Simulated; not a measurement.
# Ge2Be2N, a composed functional: a self-consistent calculation at fixed positions

Program: an electronic-structure code (development build), plane waves with its own PAW datasets. The cell is a known structure type with other elements put in, at an estimated volume. It was generated, and needn't be a real material.

## Input

Lengths are in Å, energies in eV and positions fractional. Keys for the starting density, mixing and convergence are left out.

```yaml
crystal:
  lattice:
    - [1.845894, 3.197179, 0.0]
    - [-1.845894, 3.197179, 0.0]
    - [0.0, 0.0, 5.908243]
  atoms:
    - { symbol: Ge, position: [0.3333, 0.3334, 0.26545] }
    - { symbol: Ge, position: [0.6667, 0.6666, 0.73455] }
    - { symbol: Be, position: [0.3333, 0.3334, 0.6423] }
    - { symbol: Be, position: [0.6667, 0.6666, 0.3577] }
    - { symbol: "N", position: [0.0, 0.0, 0.0] }
kpoints:
  mp_grid: { grid: [4, 4, 2], shift: [0, 0, 0] }
magnetization:
  spin_polarized: false
scf:
  occupations: { method: fermi_dirac }
hamiltonian:
  pseudopotentials: { kind: paw }
  xc:
    exchange: pbe
    correlation: pbe
    exx: { coeff: 0.461, omega: 0.2 }
basis:
  ecutwfc: 420
```

## Result

The hybrid ran on the mesh above. Its free energy and density were then corrected to a 6×6×3 mesh, by adding the change that a PBE run showed between the two meshes.

- Free energy: -9154.7694 eV per cell, -1830.9539 eV per atom (its zero depends on the PAW datasets)
- Valence electrons: 37
- k-points at the start of the run: 14
- Spin: not polarised

Electrons near each atom are the smooth valence density's integral over a sphere (radii in Å: Ge 1.40, Be 1.31, N 1.02). The spheres may overlap, only waves up to 11 Å⁻¹ are summed, and the values aren't ionic charges.

| Atom | Electrons |
|---|---|
| Ge 1 | 12.96 |
| Ge 2 | 12.96 |
| Be 3 | 2.16 |
| Be 4 | 2.16 |
| N 5 | 4.29 |

Long-wave Fourier components of the smooth valence density, as its integral over the cell times exp(-iG·r), in electrons:

| h k l | d, Å | Re | Im |
|---|---|---|---|
| 0 0 1 | 5.908 | 0.24 | 0.00 |
| 0 1 0 | 3.197 | -7.09 | 0.00 |
| 1 1 0 | 3.197 | -7.08 | 0.00 |
| 1 0 0 | 3.197 | -7.08 | 0.00 |
| 0 0 2 | 2.954 | -15.6 | 0.00 |
| 0 1 1 | 2.812 | -11.0 | 0.00 |
| 0 1 -1 | 2.812 | 19.7 | 0.00 |
| 1 1 1 | 2.812 | 19.7 | 0.00 |
| 1 1 -1 | 2.812 | -11.0 | 0.00 |
| 1 0 1 | 2.812 | -11.0 | 0.00 |
| 1 0 -1 | 2.812 | 19.7 | 0.00 |
| 0 1 2 | 2.170 | 12.4 | 0.00 |
| 0 1 -2 | 2.170 | 7.31 | 0.00 |
| 1 0 2 | 2.170 | 12.4 | 0.00 |

This state isn't known to be the ground state.
